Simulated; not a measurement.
# Ni2O4Ru2, r2SCAN with spin-orbit coupling: a self-consistent calculation at fixed positions

Program: an electronic-structure code (development build), plane waves with its own PAW datasets. The cell is a known structure type with other elements put in, then strained and with its atoms displaced. It was generated, and needn't be a real material.

## Input

Lengths are in Å, energies in eV and positions fractional. Keys for the starting density, mixing and convergence are left out.

```yaml
crystal:
  lattice:
    - [1.430191, 2.465058, 0.002462]
    - [-1.426232, 2.462772, -0.004095]
    - [0.024917, -0.003583, 10.82806]
  atoms:
    - { symbol: Ni, position: [0.320165, 0.349558, 0.251624], spin: 2, spin_axis: [0.30051, -0.19104, -0.93445] }
    - { symbol: Ni, position: [0.717816, 0.611264, 0.736908], spin: 2, spin_axis: [0.30051, -0.19104, -0.93445] }
    - { symbol: O, position: [0.389354, 0.323781, 0.105538] }
    - { symbol: O, position: [0.623655, 0.668012, 0.579987] }
    - { symbol: O, position: [0.340496, 0.332721, 0.405893] }
    - { symbol: O, position: [0.662228, 0.698405, 0.904301] }
    - { symbol: Ru, position: [0.987516, 0.982888, 0.018053], spin: 2, spin_axis: [0.30051, -0.19104, -0.93445] }
    - { symbol: Ru, position: [0.988673, 0.995822, 0.482621], spin: 2, spin_axis: [0.30051, -0.19104, -0.93445] }
kpoints:
  mp_grid: { grid: [7, 7, 2], shift: [0.0, 0.0, 0.0] }
magnetization:
  noncollinear: true
  spin_orbit: true
scf:
  occupations: { method: methfessel_paxton, width: 0.1071 }
hamiltonian:
  pseudopotentials: { kind: paw_fr }
  xc: r2scan
total_charge: 1
basis:
  ecutwfc: 500
```

## Result

- Free energy: -25738.2439 eV per cell, -3217.2805 eV per atom (its zero depends on the PAW datasets)
- Energy extrapolated to zero smearing: -25738.2441 eV per cell
- Valence electrons: 91
- k-points at the start of the run: 98
- Spin: spinor wavefunctions
- Total spin moment of the cell: about (1.1, -0.7, -3.5) μB

Electrons near each atom are the smooth valence density's integral over a sphere (radii in Å: Ni 1.38, O 0.95, Ru 1.40). The spheres may overlap, only waves up to 11 Å⁻¹ are summed, and the values aren't ionic charges. The spin moments are the program's own, under a smooth weight round each atom that overlaps its neighbours', so an atom can show some of a neighbour's spin and they needn't add up to the total.

| Atom | Electrons | Spin moment (x, y, z), μB |
|---|---|---|
| Ni 1 | 19.20 | -0.01, 0.01, 0.05 |
| Ni 2 | 18.08 | 0.34, -0.22, -1.07 |
| O 3 | 6.18 | 0.10, -0.06, -0.30 |
| O 4 | 5.97 | 0.13, -0.08, -0.40 |
| O 5 | 6.19 | 0.10, -0.06, -0.32 |
| O 6 | 5.77 | 0.11, -0.07, -0.35 |
| Ru 7 | 16.21 | 0.30, -0.19, -0.92 |
| Ru 8 | 16.77 | 0.29, -0.18, -0.91 |

Long-wave Fourier components of the smooth valence density, as its integral over the cell times exp(-iG·r), in electrons:

| h k l | d, Å | Re | Im |
|---|---|---|---|
| 0 0 1 | 10.828 | -2.17 | -4.16 |
| 0 0 2 | 5.414 | 1.94 | -2.17 |
| 0 0 3 | 3.609 | 1.54 | -6.25 |
| 0 0 4 | 2.707 | 29.3 | 3.49 |
| 1 0 0 | 2.473 | -1.70 | 2.30 |
| 0 1 0 | 2.470 | -7.48 | -0.80 |
| 1 1 0 | 2.464 | -2.27 | 2.70 |
| 1 0 1 | 2.413 | -28.3 | 1.76 |
| 0 1 -1 | 2.410 | 26.3 | 3.48 |
| 1 0 -1 | 2.409 | 29.1 | -1.27 |
| 0 1 1 | 2.405 | -23.1 | -3.09 |
| 1 1 -1 | 2.403 | -28.6 | 4.24 |
| 1 1 1 | 2.402 | 28.6 | 0.44 |
| 1 0 2 | 2.252 | 19.4 | 2.55 |

This state isn't known to be the ground state.
